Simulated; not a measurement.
# Yb2Sn4, a composed functional: a self-consistent calculation at fixed positions

Program: an electronic-structure code (development build), plane waves with its own PAW datasets. The cell is a known structure type with other elements put in, then strained and with its atoms displaced. It was generated, and needn't be a real material.

## Input

Lengths are in Å, energies in eV and positions fractional. Keys for the starting density, mixing and convergence are left out.

```yaml
crystal:
  lattice:
    - [2.33681, 4.098704, -0.007798]
    - [-2.348077, 4.105209, 0.014687]
    - [-0.036342, 0.006429, 7.346624]
  atoms:
    - { symbol: Yb, position: [0.026179, 0.942044, 0.254846] }
    - { symbol: Yb, position: [0.050838, 0.974757, 0.738907] }
    - { symbol: Sn, position: [0.295292, 0.423203, 0.063538] }
    - { symbol: Sn, position: [0.68764, 0.702449, 0.560694] }
    - { symbol: Sn, position: [0.30812, 0.327593, 0.45681] }
    - { symbol: Sn, position: [0.675859, 0.628356, 0.958445] }
kpoints:
  mp_grid: { grid: [5, 5, 3], shift: [0.0, 0.0, 0.5] }
magnetization:
  spin_polarized: false
scf:
  occupations: { method: fermi_dirac }
  lower_state_search: "off"
hamiltonian:
  pseudopotentials: { kind: paw }
  xc: { exchange: { rpbe: 0.82, pbe: 0.18 }, correlation: lyp }
basis:
  ecutwfc: 420
```

## Result

- Free energy: -51695.4285 eV per cell, -8615.9048 eV per atom (its zero depends on the PAW datasets)
- Energy extrapolated to zero smearing: -51695.3433 eV per cell
- Valence electrons: 104
- k-points at the start of the run: 38
- Spin: not polarised

Electrons near each atom are the smooth valence density's integral over a sphere (radii in Å: Yb 1.40, Sn 1.40). The spheres may overlap, only waves up to 11 Å⁻¹ are summed, and the values aren't ionic charges.

| Atom | Electrons |
|---|---|
| Yb 1 | 22.30 |
| Yb 2 | 22.22 |
| Sn 3 | 12.66 |
| Sn 4 | 12.59 |
| Sn 5 | 12.57 |
| Sn 6 | 12.56 |

Long-wave Fourier components of the smooth valence density, as its integral over the cell times exp(-iG·r), in electrons:

| h k l | d, Å | Re | Im |
|---|---|---|---|
| 0 0 1 | 7.346 | -2.27 | -0.38 |
| 1 1 0 | 4.102 | 17.7 | 2.32 |
| 0 1 0 | 4.073 | 12.9 | 13.3 |
| 1 0 0 | 4.063 | 22.0 | -9.95 |
| 0 0 2 | 3.673 | -6.26 | -5.19 |
| 1 1 1 | 3.584 | 22.7 | -2.29 |
| 1 1 -1 | 3.579 | -10.3 | -0.18 |
| 0 1 1 | 3.576 | -14.3 | 4.47 |
| 1 0 -1 | 3.567 | 6.84 | 1.93 |
| 0 1 -1 | 3.548 | -3.51 | -0.87 |
| 1 0 1 | 3.544 | -10.2 | -0.56 |
| 0 1 2 | 2.740 | -40.1 | -5.57 |
| 1 1 2 | 2.739 | -39.9 | -0.20 |
| 1 0 -2 | 2.735 | -38.0 | 7.88 |

This state isn't known to be the ground state.
